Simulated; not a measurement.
# Mg4Sb4Ba2, r2SCAN: a self-consistent calculation at fixed positions

Program: an electronic-structure code (development build), plane waves with its own PAW datasets. The cell is strained, with displaced atoms. It was generated, and needn't be a real material.

## Input

Lengths are in Å, energies in eV and positions fractional. Keys for the starting density, mixing and convergence are left out.

```yaml
crystal:
  lattice:
    - [7.435929, 4.207487, -0.133772]
    - [-2.467178, 4.187629, -0.050609]
    - [-0.07061, -0.140002, 8.202321]
  atoms:
    - { symbol: Mg, position: [0.161707, 0.485441, 0.624797] }
    - { symbol: Mg, position: [0.660133, 0.023251, 0.616994] }
    - { symbol: Mg, position: [0.332501, 0.022284, 0.390481] }
    - { symbol: Mg, position: [0.840219, 0.479406, 0.382524] }
    - { symbol: Sb, position: [0.16317, 0.505237, 0.278618] }
    - { symbol: Sb, position: [0.64808, 0.0081, 0.288377] }
    - { symbol: Sb, position: [0.319062, 0.988257, 0.735476] }
    - { symbol: Sb, position: [0.83099, 0.486255, 0.733357] }
    - { symbol: Ba, position: [0.988499, 0.988268, 0.981806] }
    - { symbol: Ba, position: [0.50235, 0.523582, 0.000301] }
kpoints:
  mp_grid: { grid: [2, 4, 3], shift: [0.0, 0.0, 0.0] }
magnetization:
  spin_polarized: false
scf:
  occupations: { method: cold, width: 0.0473 }
  lower_state_search: "off"
hamiltonian:
  pseudopotentials: { kind: paw }
  xc: r2scan
basis:
  ecutwfc: 500
```

## Result

- Free energy: -45640.1878 eV per cell, -4564.0188 eV per atom (its zero depends on the PAW datasets)
- Energy extrapolated to zero smearing: -45640.1878 eV per cell
- Valence electrons: 120
- k-points at the start of the run: 14
- Spin: not polarised

Electrons near each atom are the smooth valence density's integral over a sphere (radii in Å: Mg 1.40, Sb 1.40, Ba 1.40). The spheres may overlap, only waves up to 11 Å⁻¹ are summed, and the values aren't ionic charges.

| Atom | Electrons |
|---|---|
| Mg 1 | 8.82 |
| Mg 2 | 8.85 |
| Mg 3 | 8.83 |
| Mg 4 | 8.79 |
| Sb 5 | 13.22 |
| Sb 6 | 13.27 |
| Sb 7 | 13.25 |
| Sb 8 | 13.27 |
| Ba 9 | 7.33 |
| Ba 10 | 7.32 |

Long-wave Fourier components of the smooth valence density, as its integral over the cell times exp(-iG·r), in electrons:

| h k l | d, Å | Re | Im |
|---|---|---|---|
| 1 0 0 | 8.539 | 0.13 | -0.80 |
| 0 0 1 | 8.198 | -19.5 | 2.04 |
| 1 0 -1 | 6.010 | 0.50 | -2.12 |
| 1 0 1 | 5.822 | 0.53 | 2.48 |
| 0 1 0 | 4.859 | 0.00 | -3.25 |
| 2 0 0 | 4.270 | -25.5 | -2.30 |
| 1 -1 0 | 4.256 | -31.5 | -0.71 |
| 0 1 -1 | 4.219 | -0.80 | 3.52 |
| 1 1 0 | 4.191 | -26.1 | -1.63 |
| 0 1 1 | 4.141 | -1.20 | 5.03 |
| 0 0 2 | 4.099 | -28.7 | 5.84 |
| 2 0 -1 | 3.837 | 41.1 | 6.90 |
| 1 1 -1 | 3.784 | 4.76 | -4.81 |
| 1 -1 1 | 3.782 | 42.7 | 0.60 |

This state isn't known to be the ground state.
